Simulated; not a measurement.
# Rh2MnSn, r2SCAN: a self-consistent calculation at fixed positions

Program: an electronic-structure code (development build), plane waves with its own PAW datasets. The cell is strained, with displaced atoms. It was generated, and needn't be a real material.

## Input

Lengths are in Å, energies in eV and positions fractional. Keys for the starting density, mixing and convergence are left out.

```yaml
crystal:
  lattice:
    - [-0.010524, 3.150476, 3.148395]
    - [3.156993, -0.025483, 3.163354]
    - [3.126388, 3.134831, 0.005121]
  atoms:
    - { symbol: Rh, position: [0.284699, 0.198518, 0.200595] }
    - { symbol: Rh, position: [0.698006, 0.727189, 0.807133] }
    - { symbol: Mn, position: [0.044584, 0.059277, 0.847148] }
    - { symbol: Sn, position: [0.459895, 0.570341, 0.486832] }
kpoints:
  mp_grid: { grid: [5, 5, 5], shift: [0.5, 0.5, 0.5] }
magnetization:
  spin_polarized: false
scf:
  occupations: { method: fermi_dirac }
  lower_state_search: "off"
hamiltonian:
  pseudopotentials: { kind: paw }
  xc: r2scan
basis:
  ecutwfc: 500
```

## Result

- Free energy: -22771.3798 eV per cell, -5692.8450 eV per atom (its zero depends on the PAW datasets)
- Energy extrapolated to zero smearing: -22771.2694 eV per cell
- Valence electrons: 63
- k-points at the start of the run: 63
- Spin: not polarised

Electrons near each atom are the smooth valence density's integral over a sphere (radii in Å: Rh 1.40, Mn 1.40, Sn 1.40). The spheres may overlap, only waves up to 11 Å⁻¹ are summed, and the values aren't ionic charges.

| Atom | Electrons |
|---|---|
| Rh 1 | 16.56 |
| Rh 2 | 16.48 |
| Mn 3 | 14.65 |
| Sn 4 | 12.71 |

Long-wave Fourier components of the smooth valence density, as the integral over the cell of the density times exp(-iG·r), in electrons:

| h k l | d, Å | Re | Im |
|---|---|---|---|
| 0 1 0 | 3.667 | 4.41 | 0.36 |
| 1 0 0 | 3.644 | -4.73 | -5.91 |
| 1 1 1 | 3.627 | -2.01 | 3.52 |
| 0 0 1 | 3.620 | 5.30 | 8.46 |
| 1 0 1 | 3.155 | -5.99 | 8.95 |
| 1 1 0 | 3.153 | -4.25 | -14.5 |
| 0 1 1 | 3.147 | -3.08 | -1.28 |
| 1 -1 0 | 2.243 | 27.4 | 2.00 |
| 1 2 1 | 2.235 | 26.7 | 3.58 |
| 0 1 -1 | 2.234 | 21.7 | -7.17 |
| 2 1 1 | 2.227 | 28.9 | 5.92 |
| 1 0 -1 | 2.220 | 21.2 | -5.81 |
| 1 1 2 | 2.214 | 21.6 | 11.0 |
| 1 -1 1 | 1.912 | -0.30 | 2.87 |

This state isn't known to be the ground state. Spin polarisation was switched off, and a magnetic state may lie much lower.
